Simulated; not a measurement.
# V4B4, a composed functional: a self-consistent calculation at fixed positions

Program: an electronic-structure code (development build), plane waves with its own PAW datasets. The cell is a known structure type with other elements put in, then strained and with its atoms displaced. It was generated, and needn't be a real material.

## Input

Lengths are in Å, energies in eV and positions fractional. Keys for the starting density, mixing and convergence are left out.

```yaml
crystal:
  lattice:
    - [-0.023676, 2.912847, 0.023713]
    - [2.978307, -0.023676, 0.001331]
    - [1.47368, 1.379786, -8.296986]
  atoms:
    - { symbol: V, position: [0.14512, 0.213125, 0.605823] }
    - { symbol: V, position: [0.979801, 0.4624, 0.106312] }
    - { symbol: V, position: [0.570193, 0.01124, 0.899904] }
    - { symbol: V, position: [0.780303, 0.813878, 0.394944] }
    - { symbol: B, position: [0.358066, 0.335004, 0.297758] }
    - { symbol: B, position: [0.122386, 0.613795, 0.778359] }
    - { symbol: B, position: [0.407062, 0.902973, 0.201859] }
    - { symbol: B, position: [0.66037, 0.661043, 0.708885] }
kpoints:
  mp_grid: { grid: [6, 6, 2], shift: [0.5, 0.5, 0.5] }
magnetization:
  spin_polarized: false
scf:
  occupations: { method: fermi_dirac }
  lower_state_search: "off"
hamiltonian:
  pseudopotentials: { kind: paw }
  xc:
    exchange: { pbe: { weight: 1.0, kappa: 0.977, mu: 0.2531 } }
    correlation: { pbe: { weight: 1.0, beta: 0.0869 } }
basis:
  ecutwfc: 420
```

## Result

- Free energy: -12320.1084 eV per cell, -1540.0136 eV per atom (its zero depends on the PAW datasets)
- Energy extrapolated to zero smearing: -12320.0550 eV per cell
- Valence electrons: 64
- k-points at the start of the run: 36
- Spin: not polarised

Electrons near each atom are the smooth valence density's integral over a sphere (radii in Å: V 1.40, B 1.15). The spheres may overlap, only waves up to 11 Å⁻¹ are summed, and the values aren't ionic charges.

| Atom | Electrons |
|---|---|
| V 1 | 12.94 |
| V 2 | 12.89 |
| V 3 | 12.76 |
| V 4 | 12.87 |
| B 5 | 3.61 |
| B 6 | 3.82 |
| B 7 | 3.61 |
| B 8 | 3.83 |

Long-wave Fourier components of the smooth valence density, as the integral over the cell of the density times exp(-iG·r), in electrons:

| h k l | d, Å | Re | Im |
|---|---|---|---|
| 0 0 1 | 8.309 | 0.00 | -0.22 |
| 0 0 2 | 4.154 | 3.34 | -0.56 |
| 0 1 0 | 2.932 | 3.96 | -1.22 |
| 0 1 1 | 2.931 | 3.16 | 5.63 |
| 1 0 0 | 2.876 | 5.52 | 4.46 |
| 1 0 1 | 2.861 | 1.08 | -3.04 |
| 0 0 3 | 2.770 | 0.89 | -0.20 |
| 0 1 -1 | 2.624 | -8.79 | -7.47 |
| 0 1 2 | 2.622 | -11.0 | 12.6 |
| 1 0 -1 | 2.595 | -9.33 | 6.57 |
| 1 0 2 | 2.561 | -11.7 | -13.1 |
| 0 1 -2 | 2.219 | 14.2 | -13.9 |
| 0 1 3 | 2.217 | 12.6 | 11.5 |
| 1 0 -2 | 2.208 | 13.8 | 15.8 |

This state isn't known to be the ground state.
